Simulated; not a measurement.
# O6Cr2, PBE +U with spin-orbit coupling: a self-consistent calculation at fixed positions

Program: an electronic-structure code (development build), plane waves with its own PAW datasets. The cell is strained, with displaced atoms. It was generated, and needn't be a real material.

## Input

Lengths are in Å, energies in eV and positions fractional. Keys for the starting density, mixing and convergence are left out.

```yaml
crystal:
  lattice:
    - [2.51387619, 4.357828, 0.0510356]
    - [2.4298277, -4.31078952, 0.00929943]
    - [-0.07235417, -0.02801108, -5.94638827]
  atoms:
    - { symbol: O, position: [0.15644982, 0.46794543, 0.75295885] }
    - { symbol: O, position: [0.45925841, 0.13454652, 0.24888551] }
    - { symbol: Cr, position: [0.89466089, 0.08289541, 0.75087581], spin: 3, spin_axis: [-0.01217, -0.00471, -0.99991] }
    - { symbol: Cr, position: [0.10570105, 0.9201406, 0.24556782], spin: 3, spin_axis: [-0.01217, -0.00471, -0.99991] }
    - { symbol: O, position: [0.86481267, 0.86688103, 0.00741085] }
    - { symbol: O, position: [0.87290878, 0.87307059, 0.49378189] }
    - { symbol: O, position: [0.66162649, 0.20294931, 0.74934695] }
    - { symbol: O, position: [0.22044319, 0.65742393, 0.2493235] }
kpoints:
  mp_grid: { grid: [4, 4, 3], shift: [0.5, 0.5, 0.0] }
magnetization:
  noncollinear: true
  spin_orbit: true
scf:
  occupations: { method: fermi_dirac, width: 0.0128 }
hamiltonian:
  pseudopotentials: { kind: paw_fr }
  xc: pbe
  hubbard:
    projectors: all-electron-ortho-atomic
    sites: [{ species: Cr, l: d, u_eff: 2.96 }]
basis:
  ecutwfc: 420
```

## Result

- Free energy: -10147.9699 eV per cell, -1268.4962 eV per atom (its zero depends on the PAW datasets)
- Energy extrapolated to zero smearing: -10147.9699 eV per cell
- Valence electrons: 64
- k-points at the start of the run: 48
- Spin: spinor wavefunctions, with every site's spin moment under 0.01 μB

Electrons near each atom are the smooth valence density's integral over a sphere (radii in Å: O 0.95, Cr 1.40). The spheres may overlap, only waves up to 11 Å⁻¹ are summed, and the values aren't ionic charges.

| Atom | Electrons |
|---|---|
| O 1 | 5.53 |
| O 2 | 5.71 |
| Cr 3 | 15.86 |
| Cr 4 | 16.07 |
| O 5 | 5.67 |
| O 6 | 5.64 |
| O 7 | 5.66 |
| O 8 | 5.54 |

Eigenvalues of the Hubbard occupation matrices (spin and orbital together):

- Cr 3 3d: 0.40 0.40 0.42 0.42 0.42 0.42 0.46 0.46 0.48 0.48
- Cr 4 3d: 0.38 0.38 0.41 0.41 0.42 0.42 0.47 0.47 0.49 0.49

Long-wave Fourier components of the smooth valence density, as its integral over the cell times exp(-iG·r), in electrons:

| h k l | d, Å | Re | Im |
|---|---|---|---|
| 0 0 1 | 5.945 | 0.54 | -0.49 |
| 1 -1 0 | 4.334 | 4.74 | 1.04 |
| 1 0 0 | 4.329 | 20.4 | 1.31 |
| 0 1 0 | 4.258 | 23.0 | 1.90 |
| 1 0 -1 | 3.543 | 18.2 | -3.75 |
| 1 -1 -1 | 3.517 | 24.2 | 0.32 |
| 0 1 -1 | 3.489 | -16.0 | 4.45 |
| 1 -1 1 | 3.487 | -23.9 | -0.48 |
| 1 0 1 | 3.457 | -17.7 | 3.52 |
| 0 1 1 | 3.435 | 16.0 | -3.98 |
| 0 0 2 | 2.972 | -26.8 | -0.46 |
| 2 -1 0 | 2.515 | 7.24 | 13.6 |
| 1 0 -2 | 2.480 | -4.35 | 10.5 |
| 1 -2 0 | 2.474 | 8.30 | -14.3 |

This state isn't known to be the ground state.
